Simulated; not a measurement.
# MnAs, a composed functional: a self-consistent calculation at fixed positions

Program: an electronic-structure code (development build), plane waves with its own PAW datasets. The system is an isolated atom, molecule or cluster in a periodic box.

## Input

Lengths are in Å, energies in eV and positions fractional. Keys for the starting density, mixing and convergence are left out.

```yaml
crystal:
  lattice:
    - [10.13694, 0.0, 0.0]
    - [0.0, 11.283552, 0.0]
    - [0.0, 0.0, 14.516544]
  atoms:
    - { symbol: Mn, position: [0.418939, 0.02066, 0.714107] }
    - { symbol: As, position: [0.286137, 0.870747, 0.519092] }
kpoints:
  mp_grid: { grid: [1, 1, 1], shift: [0.0, 0.0, 0.0] }
magnetization:
  spin_polarized: false
scf:
  occupations: { method: fermi_dirac }
  lower_state_search: "off"
hamiltonian:
  pseudopotentials: { kind: paw }
  xc:
    exchange: { pbe: { weight: 1.0, kappa: 0.767, mu: 0.1651 } }
    correlation: { pbe: { weight: 1.0, beta: 0.0552 } }
basis:
  ecutwfc: 420
```

## Result

- Free energy: -8701.7829 eV per cell, -4350.8915 eV per atom (its zero depends on the PAW datasets)
- Energy extrapolated to zero smearing: -8701.3720 eV per cell
- Valence electrons: 30
- k-points at the start of the run: 1
- Spin: not polarised

Electrons near each atom are the smooth valence density's integral over a sphere (radii in Å: Mn 1.40, As 1.40). The spheres may overlap, only waves up to 11 Å⁻¹ are summed, and the values aren't ionic charges.

| Atom | Electrons |
|---|---|
| Mn 1 | 13.67 |
| As 2 | 13.45 |

Long-wave Fourier components of the smooth valence density, as its integral over the cell times exp(-iG·r), in electrons:

| h k l | d, Å | Re | Im |
|---|---|---|---|
| 0 0 1 | 14.517 | -18.0 | 16.0 |
| 0 1 0 | 11.284 | 24.3 | 8.76 |
| 1 0 0 | 10.137 | -15.7 | -21.1 |
| 0 1 1 | 8.909 | -12.5 | 4.98 |
| 0 1 -1 | 8.909 | -13.4 | -24.6 |
| 1 0 1 | 8.311 | 14.3 | 2.96 |
| 1 0 -1 | 8.311 | -2.40 | 27.5 |
| 1 1 0 | 7.541 | -5.16 | -16.8 |
| 1 -1 0 | 7.541 | -23.1 | -15.3 |
| 0 0 2 | 7.258 | 1.10 | -9.46 |
| 1 1 1 | 6.692 | 1.81 | 1.13 |
| 1 1 -1 | 6.692 | -10.9 | 23.8 |
| 1 -1 1 | 6.692 | 22.9 | -3.34 |
| 1 -1 -1 | 6.692 | 5.42 | 20.8 |

This state isn't known to be the ground state.
